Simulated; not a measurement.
# La4In2Ge4, PBE with spin-orbit coupling: a self-consistent calculation at fixed positions

Program: an electronic-structure code (development build), plane waves with its own PAW datasets. The cell is a known structure type with other elements put in, at an estimated volume. It was generated, and needn't be a real material.

## Input

Lengths are in Å, energies in eV and positions fractional. Keys for the starting density, mixing and convergence are left out.

```yaml
crystal:
  lattice:
    - [7.431811, 0.0, 0.0]
    - [0.0, 7.431811, 0.0]
    - [0.0, 0.0, 4.292993]
  atoms:
    - { symbol: La, position: [0.17864, 0.67864, 0.5] }
    - { symbol: La, position: [0.32136, 0.17864, 0.5] }
    - { symbol: La, position: [0.82136, 0.32136, 0.5] }
    - { symbol: La, position: [0.67864, 0.82136, 0.5] }
    - { symbol: In, position: [0.0, 0.0, 0.0] }
    - { symbol: In, position: [0.5, 0.5, 0.0] }
    - { symbol: Ge, position: [0.37987, 0.87987, 0.0] }
    - { symbol: Ge, position: [0.12013, 0.37987, 0.0] }
    - { symbol: Ge, position: [0.62013, 0.12013, 0.0] }
    - { symbol: Ge, position: [0.87987, 0.62013, 0.0] }
kpoints:
  mp_grid: { grid: [3, 3, 4], shift: [0.0, 0.0, 0.0] }
magnetization:
  noncollinear: true
  spin_orbit: true
scf:
  occupations: { method: fermi_dirac, width: 0.126 }
hamiltonian:
  pseudopotentials: { kind: paw_fr }
  xc: pbe
basis:
  ecutwfc: 420
```

## Result

- Free energy: -53408.6371 eV per cell, -5340.8637 eV per atom (its zero depends on the PAW datasets)
- Energy extrapolated to zero smearing: -53408.5384 eV per cell
- Valence electrons: 126
- k-points at the start of the run: 9
- Spin: spinor wavefunctions, with every site's spin moment under 0.01 μB

Electrons near each atom are the smooth valence density's integral over a sphere (radii in Å: La 1.40, In 1.40, Ge 1.40). The spheres may overlap, only waves up to 11 Å⁻¹ are summed, and the values aren't ionic charges.

| Atom | Electrons |
|---|---|
| La 1 | 8.31 |
| La 2 | 8.31 |
| La 3 | 8.31 |
| La 4 | 8.31 |
| In 5 | 11.47 |
| In 6 | 11.47 |
| Ge 7 | 13.13 |
| Ge 8 | 13.13 |
| Ge 9 | 13.13 |
| Ge 10 | 13.13 |

Long-wave Fourier components of the smooth valence density, as its integral over the cell times exp(-iG·r), in electrons:

| h k l | d, Å | Re | Im |
|---|---|---|---|
| 1 1 0 | 5.255 | -10.4 | 0.00 |
| 1 -1 0 | 5.255 | -10.4 | 0.00 |
| 0 0 1 | 4.293 | 39.4 | 0.00 |
| 0 2 0 | 3.716 | 6.81 | 0.00 |
| 2 0 0 | 3.716 | 6.81 | 0.00 |
| 1 1 1 | 3.325 | -1.75 | 0.00 |
| 1 1 -1 | 3.325 | -1.75 | 0.00 |
| 1 -1 1 | 3.325 | -1.75 | 0.00 |
| 1 -1 -1 | 3.325 | -1.75 | 0.00 |
| 1 2 0 | 3.324 | 15.0 | 0.00 |
| 1 -2 0 | 3.324 | -15.0 | 0.00 |
| 2 1 0 | 3.324 | -15.0 | 0.00 |
| 2 -1 0 | 3.324 | 15.0 | 0.00 |
| 0 2 1 | 2.810 | 25.2 | 0.00 |

This state isn't known to be the ground state.
